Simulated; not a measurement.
# O6F2Be4B2, a composed functional: a self-consistent calculation at fixed positions

Program: an electronic-structure code (development build), plane waves with its own PAW datasets. The cell matches entry 1511453 of the Crystallography Open Database, at 1.044 times its volume per atom.

## Input

Lengths are in Å, energies in eV and positions fractional. Keys for the starting density, mixing and convergence are left out.

```yaml
crystal:
  lattice:
    - [3.89949, 2.251832, 0.0]
    - [3.89949, -2.251832, 0.0]
    - [2.592169, 0.0, -8.436473]
  atoms:
    - { symbol: O, position: [0.0608, 0.9392, 0.25] }
    - { symbol: O, position: [0.9392, 0.0608, 0.75] }
    - { symbol: F, position: [0.5, 0.0, 0.0] }
    - { symbol: F, position: [0.0, 0.5, 0.5] }
    - { symbol: Be, position: [0.4378, 0.9356, 0.1814] }
    - { symbol: Be, position: [0.0644, 0.5622, 0.3186] }
    - { symbol: Be, position: [0.5622, 0.0644, 0.8186] }
    - { symbol: Be, position: [0.9356, 0.4378, 0.6814] }
    - { symbol: B, position: [0.7503, 0.2497, 0.25] }
    - { symbol: B, position: [0.2497, 0.7503, 0.75] }
    - { symbol: O, position: [0.5602, 0.7486, 0.7522] }
    - { symbol: O, position: [0.2514, 0.4398, 0.7478] }
    - { symbol: O, position: [0.4398, 0.2514, 0.2478] }
    - { symbol: O, position: [0.7486, 0.5602, 0.2522] }
kpoints:
  mp_grid: { grid: [5, 5, 2], shift: [0.5, 0.5, 0.5] }
magnetization:
  spin_polarized: false
scf:
  occupations: { method: cold, width: 0.0107 }
  lower_state_search: "off"
hamiltonian:
  pseudopotentials: { kind: paw }
  xc: { exchange: r2scan, correlation: pbesol }
basis:
  ecutwfc: 500
```

## Result

- Free energy: -5752.8412 eV per cell, -410.9172 eV per atom (its zero depends on the PAW datasets)
- Energy extrapolated to zero smearing: -5752.8412 eV per cell
- Valence electrons: 64
- k-points at the start of the run: 15
- Spin: not polarised

Electrons near each atom are the smooth valence density's integral over a sphere (radii in Å: O 0.95, F 0.96, Be 1.31, B 1.15). The spheres may overlap, only waves up to 11 Å⁻¹ are summed, and the values aren't ionic charges.

| Atom | Electrons |
|---|---|
| O 1 | 6.02 |
| O 2 | 6.02 |
| F 3 | 6.88 |
| F 4 | 6.88 |
| Be 5 | 4.63 |
| Be 6 | 4.63 |
| Be 7 | 4.63 |
| Be 8 | 4.63 |
| B 9 | 5.01 |
| B 10 | 5.01 |
| O 11 | 6.01 |
| O 12 | 6.01 |
| O 13 | 6.01 |
| O 14 | 6.01 |

Long-wave Fourier components of the smooth valence density, as the integral over the cell of the density times exp(-iG·r), in electrons:

| h k l | d, Å | Re | Im |
|---|---|---|---|
| 0 0 2 | 4.218 | -25.1 | 0.00 |
| 0 1 0 | 3.855 | -0.12 | 0.00 |
| 1 0 0 | 3.855 | -0.12 | 0.00 |
| 1 1 0 | 3.728 | -8.36 | 0.00 |
| 1 0 1 | 3.727 | -8.80 | 0.00 |
| 0 1 1 | 3.727 | 8.80 | 0.00 |
| 1 0 -1 | 3.321 | -16.7 | 0.00 |
| 0 1 -1 | 3.321 | 16.7 | 0.00 |
| 1 1 2 | 3.318 | -16.4 | 0.00 |
| 0 1 2 | 3.089 | -0.25 | 0.00 |
| 1 0 2 | 3.089 | -0.25 | 0.00 |
| 0 1 -2 | 2.652 | 0.39 | 0.00 |
| 1 0 -2 | 2.652 | 0.39 | 0.00 |
| 1 1 -2 | 2.458 | -13.0 | 0.00 |

This state isn't known to be the ground state.
